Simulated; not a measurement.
# Pt2Sn2Hf2, PBE: a self-consistent calculation at fixed positions

Program: an electronic-structure code (development build), plane waves with its own PAW datasets. The cell is strained, with displaced atoms. It was generated, and needn't be a real material.

## Input

Lengths are in Å, energies in eV and positions fractional. Keys for the starting density, mixing and convergence are left out.

```yaml
crystal:
  lattice:
    - [-3.11074, 0.042595, 3.008194]
    - [3.312818, -0.135247, 3.210272]
    - [-0.177842, 6.380953, -0.092652]
  atoms:
    - { symbol: Pt, position: [0.018104, 0.988784, 0.496784] }
    - { symbol: Pt, position: [0.486546, 0.492559, 0.00089] }
    - { symbol: Sn, position: [0.00952, 0.987411, 0.00453] }
    - { symbol: Sn, position: [0.494485, 0.490917, 0.503233] }
    - { symbol: Hf, position: [0.964719, 0.504981, 0.225189] }
    - { symbol: Hf, position: [0.478232, 0.995035, 0.745284] }
kpoints:
  mp_grid: { grid: [4, 4, 3], shift: [0.5, 0.0, 0.5] }
magnetization:
  spin_polarized: false
scf:
  occupations: { method: fermi_dirac }
  lower_state_search: "off"
hamiltonian:
  pseudopotentials: { kind: paw }
  xc: pbe
basis:
  ecutwfc: 420
```

## Result

- Free energy: -68537.8668 eV per cell, -11422.9778 eV per atom (its zero depends on the PAW datasets)
- Energy extrapolated to zero smearing: -68537.8091 eV per cell
- Valence electrons: 116
- k-points at the start of the run: 24
- Spin: not polarised

Electrons near each atom are the smooth valence density's integral over a sphere (radii in Å: Pt 1.40, Sn 1.40, Hf 1.40). The spheres may overlap, only waves up to 11 Å⁻¹ are summed, and the values aren't ionic charges.

| Atom | Electrons |
|---|---|
| Pt 1 | 17.02 |
| Pt 2 | 17.11 |
| Sn 3 | 12.58 |
| Sn 4 | 12.47 |
| Hf 5 | 24.32 |
| Hf 6 | 24.27 |

Long-wave Fourier components of the smooth valence density, as the integral over the cell of the density times exp(-iG·r), in electrons:

| h k l | d, Å | Re | Im |
|---|---|---|---|
| 0 0 1 | 6.372 | 2.94 | -0.24 |
| 0 1 0 | 4.605 | -0.03 | 1.93 |
| 1 0 0 | 4.324 | -0.36 | -2.00 |
| 0 1 -1 | 3.841 | -10.3 | -39.1 |
| 0 1 1 | 3.632 | -9.95 | 37.7 |
| 1 0 1 | 3.608 | 4.06 | -37.4 |
| 1 0 -1 | 3.549 | -9.49 | 38.9 |
| 1 -1 0 | 3.203 | 4.32 | -9.59 |
| 0 0 2 | 3.186 | 4.73 | -7.18 |
| 1 1 0 | 3.104 | 4.05 | -4.47 |
| 1 -1 1 | 2.926 | -4.45 | -0.16 |
| 1 1 -1 | 2.820 | -1.78 | 1.41 |
| 1 -1 -1 | 2.802 | 0.51 | 1.70 |
| 1 1 1 | 2.761 | -2.37 | 0.24 |

This state isn't known to be the ground state.
